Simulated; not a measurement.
# Rh3Zr, r2SCAN with spin-orbit coupling: a self-consistent calculation at fixed positions

Program: an electronic-structure code (development build), plane waves with its own PAW datasets. The cell is a known structure type with other elements put in, at an estimated volume. It was generated, and needn't be a real material.

## Input

Lengths are in Å, energies in eV and positions fractional. Keys for the starting density, mixing and convergence are left out.

```yaml
crystal:
  lattice:
    - [3.855179, 0.0, 0.0]
    - [0.0, 3.855179, 0.0]
    - [0.0, 0.0, 3.855179]
  atoms:
    - { symbol: Rh, position: [0.0, 0.5, 0.5] }
    - { symbol: Rh, position: [0.5, 0.0, 0.5] }
    - { symbol: Rh, position: [0.5, 0.5, 0.0] }
    - { symbol: Zr, position: [0.0, 0.0, 0.0] }
kpoints:
  mp_grid: { grid: [5, 5, 5], shift: [0.5, 0.5, 0.5] }
magnetization:
  noncollinear: true
  spin_orbit: true
scf:
  occupations: { method: fermi_dirac }
hamiltonian:
  pseudopotentials: { kind: paw_fr }
  xc: r2scan
basis:
  ecutwfc: 500
```

## Result

- Free energy: -23418.0461 eV per cell, -5854.5115 eV per atom (its zero depends on the PAW datasets)
- Energy extrapolated to zero smearing: -23417.9926 eV per cell
- Valence electrons: 63
- k-points at the start of the run: 10
- Spin: spinor wavefunctions, with every site's spin moment under 0.01 μB

Electrons near each atom are the smooth valence density's integral over a sphere (radii in Å: Rh 1.40, Zr 1.40). The spheres may overlap, only waves up to 11 Å⁻¹ are summed, and the values aren't ionic charges.

| Atom | Electrons |
|---|---|
| Rh 1 | 16.59 |
| Rh 2 | 16.59 |
| Rh 3 | 16.59 |
| Zr 4 | 10.38 |

Long-wave Fourier components of the smooth valence density, as its integral over the cell times exp(-iG·r), in electrons:

| h k l | d, Å | Re | Im |
|---|---|---|---|
| 0 0 1 | 3.855 | -5.14 | 0.00 |
| 0 1 0 | 3.855 | -5.14 | 0.00 |
| 1 0 0 | 3.855 | -5.14 | 0.00 |
| 0 1 1 | 2.726 | -4.60 | 0.00 |
| 0 1 -1 | 2.726 | -4.60 | 0.00 |
| 1 0 1 | 2.726 | -4.60 | 0.00 |
| 1 0 -1 | 2.726 | -4.60 | 0.00 |
| 1 1 0 | 2.726 | -4.60 | 0.00 |
| 1 -1 0 | 2.726 | -4.60 | 0.00 |
| 1 1 1 | 2.226 | 27.1 | 0.00 |
| 1 1 -1 | 2.226 | 27.1 | 0.00 |
| 1 -1 1 | 2.226 | 27.1 | 0.00 |
| 1 -1 -1 | 2.226 | 27.1 | 0.00 |
| 0 0 2 | 1.928 | 21.7 | 0.00 |

This state isn't known to be the ground state.
